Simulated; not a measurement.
# C2H5F, a composed functional: a self-consistent calculation at fixed positions

Program: an electronic-structure code (development build), plane waves with its own PAW datasets. The system is an isolated atom, molecule or cluster in a periodic box.

## Input

Lengths are in Å, energies in eV and positions fractional. Keys for the starting density, mixing and convergence are left out.

```yaml
crystal:
  lattice:
    - [9.516901, 0.0, 0.0]
    - [0.0, 10.159488, 0.0]
    - [0.0, 0.0, 9.8766]
  atoms:
    - { symbol: C, position: [0.483383812, 0.426898548, 0.507467754] }
    - { symbol: C, position: [0.492006367, 0.565258864, 0.547294695] }
    - { symbol: H, position: [0.441432305, 0.372874812, 0.591356904] }
    - { symbol: F, position: [0.39805155, 0.407721336, 0.38355477] }
    - { symbol: H, position: [0.587648252, 0.392584868, 0.476728387] }
    - { symbol: H, position: [0.421010661, 0.598541921, 0.61644523] }
    - { symbol: H, position: [0.60194845, 0.59101147, 0.584713134] }
    - { symbol: H, position: [0.476894851, 0.627125188, 0.459169169] }
kpoints:
  mp_grid: { grid: [1, 1, 1], shift: [0.0, 0.0, 0.0] }
magnetization:
  spin_polarized: false
scf:
  occupations: { method: fermi_dirac }
  lower_state_search: "off"
hamiltonian:
  pseudopotentials: { kind: paw }
  xc: { exchange: { slater: 0.61, pbe: 0.39 }, correlation: vwn5 }
basis:
  ecutwfc: 420
```

## Result

- Free energy: -1379.1791 eV per cell, -172.3974 eV per atom (its zero depends on the PAW datasets)
- Energy extrapolated to zero smearing: -1379.1791 eV per cell
- Valence electrons: 20
- k-points at the start of the run: 1
- Spin: not polarised

Electrons near each atom are the smooth valence density's integral over a sphere (radii in Å: C 1.06, H 0.66, F 0.96). The spheres may overlap, only waves up to 11 Å⁻¹ are summed, and the values aren't ionic charges.

| Atom | Electrons |
|---|---|
| C 1 | 4.68 |
| C 2 | 4.77 |
| H 3 | 0.90 |
| F 4 | 6.72 |
| H 5 | 0.88 |
| H 6 | 0.97 |
| H 7 | 0.81 |
| H 8 | 0.87 |

Long-wave Fourier components of the smooth valence density, as its integral over the cell times exp(-iG·r), in electrons:

| h k l | d, Å | Re | Im |
|---|---|---|---|
| 0 1 0 | 10.159 | -16.3 | -3.50 |
| 0 0 1 | 9.877 | -16.7 | -2.19 |
| 1 0 0 | 9.517 | -17.2 | -4.64 |
| 0 1 1 | 7.082 | 10.6 | 4.36 |
| 0 1 -1 | 7.082 | 16.7 | 0.86 |
| 1 1 0 | 6.946 | 11.9 | 6.44 |
| 1 -1 0 | 6.946 | 16.3 | 1.08 |
| 1 0 1 | 6.853 | 12.0 | 4.78 |
| 1 0 -1 | 6.853 | 17.0 | 1.95 |
| 1 1 1 | 5.681 | -5.87 | -4.52 |
| 1 1 -1 | 5.681 | -14.7 | -4.94 |
| 1 -1 1 | 5.681 | -13.8 | -3.17 |
| 1 -1 -1 | 5.681 | -13.1 | 1.71 |
| 0 2 0 | 5.080 | 7.58 | 5.29 |

This state isn't known to be the ground state.
